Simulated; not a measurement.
# Si4Hf2, PBE: a self-consistent calculation at fixed positions

Program: an electronic-structure code (development build), plane waves with its own PAW datasets. The cell is a known structure type with other elements put in, then strained and with its atoms displaced. It was generated, and needn't be a real material.

## Input

Lengths are in Å, energies in eV and positions fractional. Keys for the starting density, mixing and convergence are left out.

```yaml
crystal:
  lattice:
    - [0.030422, 4.006464, -0.055605]
    - [3.792222, 0.030422, -0.038727]
    - [1.975135, 2.110069, -6.511668]
  atoms:
    - { symbol: Si, position: [0.415801, 0.441412, 0.165585] }
    - { symbol: Si, position: [0.150954, 0.682984, 0.656199] }
    - { symbol: Si, position: [0.321577, 0.802055, 0.342102] }
    - { symbol: Si, position: [0.58684, 0.578085, 0.845952] }
    - { symbol: Hf, position: [0.024261, 0.993358, 0.000938] }
    - { symbol: Hf, position: [0.744673, 0.247233, 0.509451] }
kpoints:
  mp_grid: { grid: [5, 5, 3], shift: [0.5, 0.0, 0.0] }
magnetization:
  spin_polarized: false
scf:
  occupations: { method: fermi_dirac }
  lower_state_search: "off"
hamiltonian:
  pseudopotentials: { kind: paw }
  xc: pbe
basis:
  ecutwfc: 420
```

## Result

- Free energy: -33985.1082 eV per cell, -5664.1847 eV per atom (its zero depends on the PAW datasets)
- Energy extrapolated to zero smearing: -33985.0544 eV per cell
- Valence electrons: 68
- k-points at the start of the run: 38
- Spin: not polarised

Electrons near each atom are the smooth valence density's integral over a sphere (radii in Å: Si 1.40, Hf 1.40). The spheres may overlap, only waves up to 11 Å⁻¹ are summed, and the values aren't ionic charges.

| Atom | Electrons |
|---|---|
| Si 1 | 4.15 |
| Si 2 | 4.04 |
| Si 3 | 4.18 |
| Si 4 | 4.01 |
| Hf 5 | 23.93 |
| Hf 6 | 23.94 |

Long-wave Fourier components of the smooth valence density, as its integral over the cell times exp(-iG·r), in electrons:

| h k l | d, Å | Re | Im |
|---|---|---|---|
| 0 0 1 | 6.462 | -0.05 | 1.14 |
| 1 0 1 | 3.856 | 15.5 | -19.6 |
| 1 0 0 | 3.796 | 16.0 | 13.6 |
| 0 1 1 | 3.658 | 17.5 | 17.6 |
| 0 1 0 | 3.619 | 16.4 | -15.1 |
| 0 0 2 | 3.231 | 34.1 | -2.31 |
| 1 0 2 | 2.975 | 18.3 | 14.1 |
| 1 0 -1 | 2.893 | 18.2 | -19.2 |
| 0 1 2 | 2.874 | 15.1 | -16.3 |
| 0 1 -1 | 2.819 | 15.0 | 16.9 |
| 1 1 1 | 2.774 | -0.10 | -2.28 |
| 1 -1 0 | 2.733 | -0.31 | -3.37 |
| 1 1 2 | 2.581 | 32.2 | -2.97 |
| 1 -1 1 | 2.521 | 31.7 | -3.64 |

This state isn't known to be the ground state.
